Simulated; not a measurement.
# Sm4Nd2Pd2, revPBE: a self-consistent calculation at fixed positions

Program: an electronic-structure code (development build), plane waves with its own PAW datasets. The cell is a known structure type with other elements put in, at an estimated volume. It was generated, and needn't be a real material.

## Input

Lengths are in Å, energies in eV and positions fractional. Keys for the starting density, mixing and convergence are left out.

```yaml
crystal:
  lattice:
    - [4.519267, 0.0, 0.0]
    - [0.0, 4.519267, 0.0]
    - [0.0, 0.0, 9.68176]
  atoms:
    - { symbol: Sm, position: [0.25, 0.25, 0.8174] }
    - { symbol: Sm, position: [0.75, 0.75, 0.1826] }
    - { symbol: Nd, position: [0.75, 0.75, 0.7617] }
    - { symbol: Nd, position: [0.25, 0.25, 0.2383] }
    - { symbol: Sm, position: [0.75, 0.25, 0.5] }
    - { symbol: Sm, position: [0.25, 0.75, 0.5] }
    - { symbol: Pd, position: [0.75, 0.25, 0.0] }
    - { symbol: Pd, position: [0.25, 0.75, 0.0] }
kpoints:
  mp_grid: { grid: [4, 4, 2], shift: [0.0, 0.0, 0.5] }
magnetization:
  spin_polarized: false
scf:
  occupations: { method: fermi_dirac }
  lower_state_search: "off"
hamiltonian:
  pseudopotentials: { kind: paw }
  xc: revpbe
basis:
  ecutwfc: 420
```

## Result

- Free energy: -61622.0248 eV per cell, -7702.7531 eV per atom (its zero depends on the PAW datasets)
- Energy extrapolated to zero smearing: -61620.2657 eV per cell
- Valence electrons: 128
- k-points at the start of the run: 6
- Spin: not polarised

Electrons near each atom are the smooth valence density's integral over a sphere (radii in Å: Sm 1.40, Nd 1.40, Pd 1.40). The spheres may overlap, only waves up to 11 Å⁻¹ are summed, and the values aren't ionic charges.

| Atom | Electrons |
|---|---|
| Sm 1 | 13.89 |
| Sm 2 | 13.89 |
| Nd 3 | 11.69 |
| Nd 4 | 11.69 |
| Sm 5 | 13.89 |
| Sm 6 | 13.89 |
| Pd 7 | 17.34 |
| Pd 8 | 17.34 |

Long-wave Fourier components of the smooth valence density, as its integral over the cell times exp(-iG·r), in electrons:

| h k l | d, Å | Re | Im |
|---|---|---|---|
| 0 0 1 | 9.682 | 18.8 | 0.00 |
| 0 0 2 | 4.841 | 18.5 | 0.00 |
| 0 1 1 | 4.095 | 2.38 | 0.00 |
| 0 1 -1 | 4.095 | -2.38 | 0.00 |
| 1 0 1 | 4.095 | 2.38 | 0.00 |
| 1 0 -1 | 4.095 | -2.38 | 0.00 |
| 0 1 2 | 3.304 | 12.0 | 0.00 |
| 0 1 -2 | 3.304 | -12.0 | 0.00 |
| 1 0 2 | 3.304 | 12.0 | 0.00 |
| 1 0 -2 | 3.304 | -12.0 | 0.00 |
| 0 0 3 | 3.227 | -14.6 | 0.00 |
| 1 1 0 | 3.196 | 10.4 | 0.00 |
| 1 -1 0 | 3.196 | -10.4 | 0.00 |
| 1 1 1 | 3.035 | -2.05 | 0.00 |

This state isn't known to be the ground state.
